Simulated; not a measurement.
# Ta2I4O2Ti, PBE: a self-consistent calculation at fixed positions

Program: an electronic-structure code (development build), plane waves with its own PAW datasets. The cell is a crystal's, with a point defect. It was generated, and needn't be a real material.

## Input

Lengths are in Å, energies in eV and positions fractional. Keys for the starting density, mixing and convergence are left out.

```yaml
crystal:
  lattice:
    - [0.052162, 3.981162, 0.033849]
    - [7.757739, -1.887243, 0.010056]
    - [1.98388, -0.036425, -7.307242]
  atoms:
    - { symbol: Ta, position: [0.964484, 0.986151, 0.697572] }
    - { symbol: Ta, position: [0.033205, 7.9e-05, 0.297848] }
    - { symbol: I, position: [0.131882, 0.244662, 0.940536] }
    - { symbol: I, position: [0.830571, 0.743059, 0.072869] }
    - { symbol: I, position: [0.171912, 0.300121, 0.442979] }
    - { symbol: I, position: [0.869179, 0.678095, 0.569135] }
    - { symbol: O, position: [0.505216, 0.012618, 0.720517] }
    - { symbol: O, position: [0.52979, 0.020716, 0.275632] }
    - { symbol: Ti, position: [0.324377, 0.678369, 0.783862] }
kpoints:
  mp_grid: { grid: [5, 3, 3], shift: [0.5, 0.0, 0.0] }
magnetization:
  spin_polarized: false
scf:
  occupations: { method: fermi_dirac }
  lower_state_search: "off"
hamiltonian:
  pseudopotentials: { kind: paw }
  xc: pbe
basis:
  ecutwfc: 420
```

## Result

- Free energy: -53552.9322 eV per cell, -5950.3258 eV per atom (its zero depends on the PAW datasets)
- Energy extrapolated to zero smearing: -53552.8041 eV per cell
- Valence electrons: 118
- k-points at the start of the run: 23
- Spin: not polarised

Electrons near each atom are the smooth valence density's integral over a sphere (radii in Å: Ta 1.40, I 1.40, O 0.95, Ti 1.40). The spheres may overlap, only waves up to 11 Å⁻¹ are summed, and the values aren't ionic charges.

| Atom | Electrons |
|---|---|
| Ta 1 | 11.43 |
| Ta 2 | 11.32 |
| I 3 | 15.13 |
| I 4 | 15.14 |
| I 5 | 15.17 |
| I 6 | 15.33 |
| O 7 | 5.70 |
| O 8 | 5.69 |
| Ti 9 | 10.96 |

Long-wave Fourier components of the smooth valence density, as its integral over the cell times exp(-iG·r), in electrons:

| h k l | d, Å | Re | Im |
|---|---|---|---|
| 0 1 0 | 7.516 | 17.9 | 8.61 |
| 0 0 1 | 7.313 | -6.94 | 10.3 |
| 0 1 1 | 6.088 | -8.52 | -2.69 |
| 0 1 -1 | 4.672 | 8.65 | 6.89 |
| 1 0 0 | 3.876 | 30.4 | -6.58 |
| 1 -1 0 | 3.819 | 32.9 | 5.22 |
| 0 2 1 | 3.762 | -3.02 | -5.50 |
| 0 2 0 | 3.758 | -20.4 | -11.4 |
| 0 1 2 | 3.685 | 5.61 | -9.57 |
| 0 0 2 | 3.657 | 2.56 | 0.23 |
| 1 -1 -1 | 3.505 | 7.79 | 11.9 |
| 1 0 1 | 3.498 | 1.44 | -0.69 |
| 1 0 -1 | 3.356 | -8.65 | 3.11 |
| 1 -1 1 | 3.277 | -4.44 | -1.95 |

This state isn't known to be the ground state.
